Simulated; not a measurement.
# SBeO4, LDA: a self-consistent calculation at fixed positions

Program: an electronic-structure code (development build), plane waves with its own PAW datasets. The cell matches entry 1528540 of the Crystallography Open Database, at 1.019 times its volume per atom.

## Input

Lengths are in Å, energies in eV and positions fractional. Keys for the starting density, mixing and convergence are left out.

```yaml
crystal:
  lattice:
    - [0.0, 4.518476, 0.0]
    - [4.518476, 0.0, 0.0]
    - [2.259238, 2.259238, -3.471881]
  atoms:
    - { symbol: S, position: [0.0, 0.0, 0.0] }
    - { symbol: Be, position: [0.75, 0.25, 0.5] }
    - { symbol: O, position: [0.364, 0.002, 0.74] }
    - { symbol: O, position: [0.998, 0.104, 0.26] }
    - { symbol: O, position: [0.896, 0.258, 0.74] }
    - { symbol: O, position: [0.742, 0.636, 0.26] }
kpoints:
  mp_grid: { grid: [5, 5, 5], shift: [0.0, 0.0, 0.0] }
magnetization:
  spin_polarized: false
scf:
  occupations: { method: fermi_dirac }
  lower_state_search: "off"
hamiltonian:
  pseudopotentials: { kind: paw }
  xc: lda
basis:
  ecutwfc: 420
```

## Result

- Free energy: -3179.9015 eV per cell, -529.9836 eV per atom (its zero depends on the PAW datasets)
- Energy extrapolated to zero smearing: -3179.9015 eV per cell
- Valence electrons: 32
- k-points at the start of the run: 21
- Spin: not polarised

Electrons near each atom are the smooth valence density's integral over a sphere (radii in Å: S 1.32, Be 1.31, O 0.95). The spheres may overlap, only waves up to 11 Å⁻¹ are summed, and the values aren't ionic charges.

| Atom | Electrons |
|---|---|
| S 1 | 9.57 |
| Be 2 | 5.21 |
| O 3 | 5.95 |
| O 4 | 5.95 |
| O 5 | 5.95 |
| O 6 | 5.95 |

Long-wave Fourier components of the smooth valence density, as its integral over the cell times exp(-iG·r), in electrons:

| h k l | d, Å | Re | Im |
|---|---|---|---|
| 0 1 0 | 3.787 | 8.48 | -5.08 |
| 0 1 1 | 3.787 | 8.48 | 5.08 |
| 1 0 0 | 3.787 | 8.48 | 5.08 |
| 1 0 1 | 3.787 | 8.48 | -5.08 |
| 0 0 1 | 3.472 | 0.88 | 0.00 |
| 1 1 1 | 3.195 | 3.16 | 0.00 |
| 1 -1 0 | 3.195 | 3.16 | 0.00 |
| 1 1 0 | 2.351 | 1.45 | -10.5 |
| 1 1 2 | 2.351 | 1.45 | 10.5 |
| 1 -1 1 | 2.351 | 1.45 | -10.5 |
| 1 -1 -1 | 2.351 | 1.45 | 10.5 |
| 0 2 1 | 2.259 | -5.70 | 0.00 |
| 2 0 1 | 2.259 | -5.70 | 0.00 |
| 0 1 2 | 2.060 | -3.05 | 2.31 |

This state isn't known to be the ground state.
